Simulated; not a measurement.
# Zn2HoSb2, r2SCAN: a self-consistent calculation at fixed positions

Program: an electronic-structure code (development build), plane waves with its own PAW datasets. The cell is a known structure type with other elements put in, then strained and with its atoms displaced. It was generated, and needn't be a real material.

## Input

Lengths are in Å, energies in eV and positions fractional. Keys for the starting density, mixing and convergence are left out.

```yaml
crystal:
  lattice:
    - [4.422536, 4.9e-05, -0.01625]
    - [-2.211226, 3.856693, 0.023085]
    - [-0.027311, 0.029033, 7.451402]
  atoms:
    - { symbol: Zn, position: [0.354466, 0.689878, 0.621435] }
    - { symbol: Zn, position: [0.672265, 0.340784, 0.367491] }
    - { symbol: Ho, position: [0.000626, 0.995975, 0.015786] }
    - { symbol: Sb, position: [0.323701, 0.636103, 0.266296] }
    - { symbol: Sb, position: [0.66587, 0.328832, 0.742758] }
kpoints:
  mp_grid: { grid: [5, 5, 3], shift: [0.5, 0.0, 0.5] }
magnetization:
  spin_polarized: false
scf:
  occupations: { method: fermi_dirac, width: 0.0161 }
  lower_state_search: standard
hamiltonian:
  pseudopotentials: { kind: paw }
  xc: r2scan
basis:
  ecutwfc: 500
```

## Result

- Free energy: -30979.8740 eV per cell, -6195.9748 eV per atom (its zero depends on the PAW datasets)
- Energy extrapolated to zero smearing: -30979.8560 eV per cell
- Valence electrons: 75
- k-points at the start of the run: 38
- Spin: not polarised

Electrons near each atom are the smooth valence density's integral over a sphere (radii in Å: Zn 1.40, Ho 1.40, Sb 1.40). The spheres may overlap, only waves up to 11 Å⁻¹ are summed, and the values aren't ionic charges.

| Atom | Electrons |
|---|---|
| Zn 1 | 11.22 |
| Zn 2 | 11.25 |
| Ho 3 | 18.88 |
| Sb 4 | 13.38 |
| Sb 5 | 13.26 |

Long-wave Fourier components of the smooth valence density, as its integral over the cell times exp(-iG·r), in electrons:

| h k l | d, Å | Re | Im |
|---|---|---|---|
| 0 0 1 | 7.451 | 1.46 | -2.35 |
| 0 1 0 | 3.857 | -5.07 | -0.13 |
| 1 0 0 | 3.837 | -4.75 | 0.45 |
| 1 -1 0 | 3.837 | -3.49 | 0.19 |
| 0 0 2 | 3.725 | -6.08 | -1.92 |
| 0 1 1 | 3.436 | 26.0 | 0.65 |
| 1 -1 -1 | 3.425 | 15.2 | 1.47 |
| 1 0 -1 | 3.414 | 28.6 | 2.98 |
| 0 1 -1 | 3.414 | 16.4 | -2.55 |
| 1 0 1 | 3.408 | 15.6 | -2.45 |
| 1 -1 1 | 3.397 | 27.7 | -4.02 |
| 0 1 2 | 2.690 | 33.8 | -2.20 |
| 1 -1 -2 | 2.687 | 8.26 | 2.71 |
| 1 0 -2 | 2.676 | 31.1 | 0.87 |

This state isn't known to be the ground state.
